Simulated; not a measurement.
# Al4Lu2La4, PBE: a self-consistent calculation at fixed positions

Program: an electronic-structure code (development build), plane waves with its own PAW datasets. The cell is a known structure type with other elements put in, then strained and with its atoms displaced. It was generated, and needn't be a real material.

## Input

Lengths are in Å, energies in eV and positions fractional. Keys for the starting density, mixing and convergence are left out.

```yaml
crystal:
  lattice:
    - [4.280763, -0.033723, 0.002032]
    - [-2.169587, 3.723242, -0.023732]
    - [0.008183, -0.105628, 17.107159]
  atoms:
    - { symbol: Al, position: [0.650776, 0.286323, 0.998144] }
    - { symbol: Al, position: [0.298148, 0.664515, 0.497688] }
    - { symbol: Al, position: [0.632112, 0.345775, 0.477229] }
    - { symbol: Al, position: [0.325695, 0.712592, 0.983895] }
    - { symbol: Lu, position: [0.319568, 0.663158, 0.245158] }
    - { symbol: Lu, position: [0.647353, 0.329544, 0.752205] }
    - { symbol: La, position: [0.034436, 0.03906, 0.111287] }
    - { symbol: La, position: [0.988442, 0.045192, 0.629198] }
    - { symbol: La, position: [0.019402, 0.993448, 0.367056] }
    - { symbol: La, position: [0.065413, 0.025559, 0.875701] }
kpoints:
  mp_grid: { grid: [5, 5, 1], shift: [0.0, 0.5, 0.5] }
magnetization:
  spin_polarized: false
scf:
  occupations: { method: methfessel_paxton, width: 0.1245 }
  lower_state_search: "off"
hamiltonian:
  pseudopotentials: { kind: paw }
  xc: pbe
basis:
  ecutwfc: 420
```

## Result

- Free energy: -56613.2948 eV per cell, -5661.3295 eV per atom (its zero depends on the PAW datasets)
- Energy extrapolated to zero smearing: -56613.2945 eV per cell
- Valence electrons: 106
- k-points at the start of the run: 13
- Spin: not polarised

Electrons near each atom are the smooth valence density's integral over a sphere (radii in Å: Al 1.40, Lu 1.40, La 1.40). The spheres may overlap, only waves up to 11 Å⁻¹ are summed, and the values aren't ionic charges.

| Atom | Electrons |
|---|---|
| Al 1 | 2.45 |
| Al 2 | 2.24 |
| Al 3 | 2.28 |
| Al 4 | 2.45 |
| Lu 5 | 22.88 |
| Lu 6 | 22.93 |
| La 7 | 8.30 |
| La 8 | 8.26 |
| La 9 | 8.35 |
| La 10 | 8.38 |

Long-wave Fourier components of the smooth valence density, as its integral over the cell times exp(-iG·r), in electrons:

| h k l | d, Å | Re | Im |
|---|---|---|---|
| 0 0 1 | 17.106 | 2.35 | 0.35 |
| 0 0 2 | 8.553 | -36.9 | 0.71 |
| 0 0 3 | 5.702 | 0.14 | -1.10 |
| 0 0 4 | 4.277 | 20.4 | 0.18 |
| 1 -1 0 | 3.732 | 0.26 | -2.11 |
| 0 1 0 | 3.706 | 0.67 | -3.93 |
| 1 0 0 | 3.682 | -0.71 | -5.95 |
| 1 -1 1 | 3.652 | 31.6 | 1.36 |
| 1 -1 -1 | 3.641 | -31.9 | -3.68 |
| 0 1 -1 | 3.631 | -32.6 | -1.46 |
| 0 1 1 | 3.613 | 34.2 | 0.42 |
| 1 0 -1 | 3.603 | 31.6 | 0.94 |
| 1 0 1 | 3.595 | -32.0 | -5.64 |
| 1 -1 2 | 3.429 | 21.3 | 1.58 |

This state isn't known to be the ground state.
